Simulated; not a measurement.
# B2Ga3Au, PBE: a self-consistent calculation at fixed positions

Program: an electronic-structure code (development build), plane waves with its own PAW datasets. The cell is a known structure type with other elements put in, at an estimated volume. It was generated, and needn't be a real material.

## Input

Lengths are in Å, energies in eV and positions fractional. Keys for the starting density, mixing and convergence are left out.

```yaml
crystal:
  lattice:
    - [5.666524, 0.0, 0.0]
    - [-2.833262, 4.907355, 0.0]
    - [0.0, 0.0, 3.18281]
  atoms:
    - { symbol: B, position: [0.3333, 0.6667, 0.0] }
    - { symbol: B, position: [0.6666, 0.3333, 0.0] }
    - { symbol: Ga, position: [0.5, 0.0, 0.5] }
    - { symbol: Ga, position: [0.5, 0.5, 0.5] }
    - { symbol: Ga, position: [0.0, 0.5, 0.5] }
    - { symbol: Au, position: [0.0, 0.0, 0.0] }
kpoints:
  mp_grid: { grid: [4, 4, 6], shift: [0.0, 0.0, 0.0] }
magnetization:
  spin_polarized: false
scf:
  occupations: { method: fermi_dirac, width: 0.0204 }
  lower_state_search: "off"
hamiltonian:
  pseudopotentials: { kind: paw }
  xc: pbe
basis:
  ecutwfc: 420
```

## Result

- Free energy: -24805.5473 eV per cell, -4134.2579 eV per atom (its zero depends on the PAW datasets)
- Energy extrapolated to zero smearing: -24805.5429 eV per cell
- Valence electrons: 64
- k-points at the start of the run: 28
- Spin: not polarised

Electrons near each atom are the smooth valence density's integral over a sphere (radii in Å: B 1.15, Ga 1.40, Au 1.40). The spheres may overlap, only waves up to 11 Å⁻¹ are summed, and the values aren't ionic charges.

| Atom | Electrons |
|---|---|
| B 1 | 2.76 |
| B 2 | 2.76 |
| Ga 3 | 12.18 |
| Ga 4 | 12.18 |
| Ga 5 | 12.18 |
| Au 6 | 17.63 |

Long-wave Fourier components of the smooth valence density, as its integral over the cell times exp(-iG·r), in electrons:

| h k l | d, Å | Re | Im |
|---|---|---|---|
| 0 1 0 | 4.907 | 2.36 | 0.00 |
| 1 0 0 | 4.907 | 2.35 | 0.00 |
| 1 -1 0 | 4.907 | 2.35 | 0.00 |
| 0 0 1 | 3.183 | -12.6 | 0.00 |
| 1 1 0 | 2.833 | 4.91 | 0.00 |
| 1 -2 0 | 2.833 | 4.91 | 0.00 |
| 2 -1 0 | 2.833 | 4.91 | 0.00 |
| 0 1 1 | 2.670 | 17.9 | 0.00 |
| 0 1 -1 | 2.670 | 17.9 | 0.00 |
| 1 0 1 | 2.670 | 17.9 | 0.00 |
| 1 0 -1 | 2.670 | 17.9 | 0.00 |
| 1 -1 1 | 2.670 | 17.9 | 0.00 |
| 1 -1 -1 | 2.670 | 17.9 | 0.00 |
| 0 2 0 | 2.454 | 32.7 | 0.00 |

This state isn't known to be the ground state.
